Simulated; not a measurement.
# HgBiAg2Cs4Cl12, r2SCAN: a self-consistent calculation at fixed positions

Program: an electronic-structure code (development build), plane waves with its own PAW datasets. The cell is a crystal's, with a point defect. It was generated, and needn't be a real material.

## Input

Lengths are in Å, energies in eV and positions fractional. Keys for the starting density, mixing and convergence are left out.

```yaml
crystal:
  lattice:
    - [-5.420363, 0.001405, 5.417107]
    - [5.433709, -0.004776, 5.430454]
    - [-0.00618, 10.846814, -0.003371]
  atoms:
    - { symbol: Hg, position: [0.997205, 0.018501, 0.006856] }
    - { symbol: Bi, position: [0.507711, 0.459355, 0.480492] }
    - { symbol: Ag, position: [0.011628, 0.991335, 0.484068] }
    - { symbol: Ag, position: [0.498946, 0.463663, 0.000395] }
    - { symbol: Cs, position: [0.976449, 0.462787, 0.760868] }
    - { symbol: Cs, position: [0.499078, 0.00997, 0.238514] }
    - { symbol: Cs, position: [0.973743, 0.503975, 0.25408] }
    - { symbol: Cs, position: [0.512432, 0.967748, 0.760045] }
    - { symbol: Cl, position: [0.205056, 0.225292, 0.491978] }
    - { symbol: Cl, position: [0.76643, 0.734609, 0.015863] }
    - { symbol: Cl, position: [0.208292, 0.249685, 0.993085] }
    - { symbol: Cl, position: [0.775778, 0.71791, 0.460678] }
    - { symbol: Cl, position: [0.224526, 0.76232, 0.00072] }
    - { symbol: Cl, position: [0.741188, 0.25116, 0.511462] }
    - { symbol: Cl, position: [0.257256, 0.730473, 0.495221] }
    - { symbol: Cl, position: [0.738156, 0.251384, 0.011875] }
    - { symbol: Cl, position: [0.002876, 0.975934, 0.768132] }
    - { symbol: Cl, position: [0.520779, 0.470457, 0.234077] }
    - { symbol: Cl, position: [0.93788, 0.965137, 0.238828] }
    - { symbol: Cl, position: [0.460417, 0.546833, 0.74286] }
kpoints:
  mp_grid: { grid: [3, 3, 2], shift: [0.5, 0.0, 0.0] }
magnetization:
  spin_polarized: false
scf:
  occupations: { method: fermi_dirac }
  lower_state_search: "off"
hamiltonian:
  pseudopotentials: { kind: paw }
  xc: r2scan
total_charge: 2
basis:
  ecutwfc: 500
```

## Result

- Free energy: -77226.0385 eV per cell, -3861.3019 eV per atom (its zero depends on the PAW datasets)
- Energy extrapolated to zero smearing: -77225.8648 eV per cell
- Valence electrons: 191
- k-points at the start of the run: 10
- Spin: not polarised

Electrons near each atom are the smooth valence density's integral over a sphere (radii in Å: Hg 1.40, Bi 1.40, Ag 1.40, Cs 1.40, Cl 1.28). The spheres may overlap, only waves up to 11 Å⁻¹ are summed, and the values aren't ionic charges.

| Atom | Electrons |
|---|---|
| Hg 1 | 18.41 |
| Bi 2 | 12.48 |
| Ag 3 | 17.78 |
| Ag 4 | 17.73 |
| Cs 5 | 6.65 |
| Cs 6 | 6.66 |
| Cs 7 | 6.67 |
| Cs 8 | 6.65 |
| Cl 9 | 6.20 |
| Cl 10 | 6.06 |
| Cl 11 | 6.19 |
| Cl 12 | 6.14 |
| Cl 13 | 6.08 |
| Cl 14 | 6.22 |
| Cl 15 | 6.12 |
| Cl 16 | 6.17 |
| Cl 17 | 6.09 |
| Cl 18 | 6.18 |
| Cl 19 | 6.12 |
| Cl 20 | 6.10 |

Long-wave Fourier components of the smooth valence density, as its integral over the cell times exp(-iG·r), in electrons:

| h k l | d, Å | Re | Im |
|---|---|---|---|
| 0 0 1 | 10.847 | 8.57 | -6.96 |
| 0 1 0 | 7.682 | 4.83 | -5.90 |
| 1 0 0 | 7.663 | 9.87 | 4.27 |
| 0 1 -1 | 6.273 | -1.15 | -3.26 |
| 0 1 1 | 6.265 | -2.55 | -3.97 |
| 1 0 1 | 6.260 | 2.79 | 0.82 |
| 1 0 -1 | 6.258 | -9.27 | 2.15 |
| 1 -1 0 | 5.427 | 56.8 | -7.28 |
| 1 1 0 | 5.424 | 58.7 | 2.14 |
| 0 0 2 | 5.423 | 58.2 | 5.72 |
| 1 -1 1 | 4.856 | -1.24 | -2.58 |
| 1 1 -1 | 4.852 | -0.51 | 2.20 |
| 1 -1 -1 | 4.851 | 13.3 | 8.42 |
| 1 1 1 | 4.850 | 10.2 | 1.04 |

This state isn't known to be the ground state.
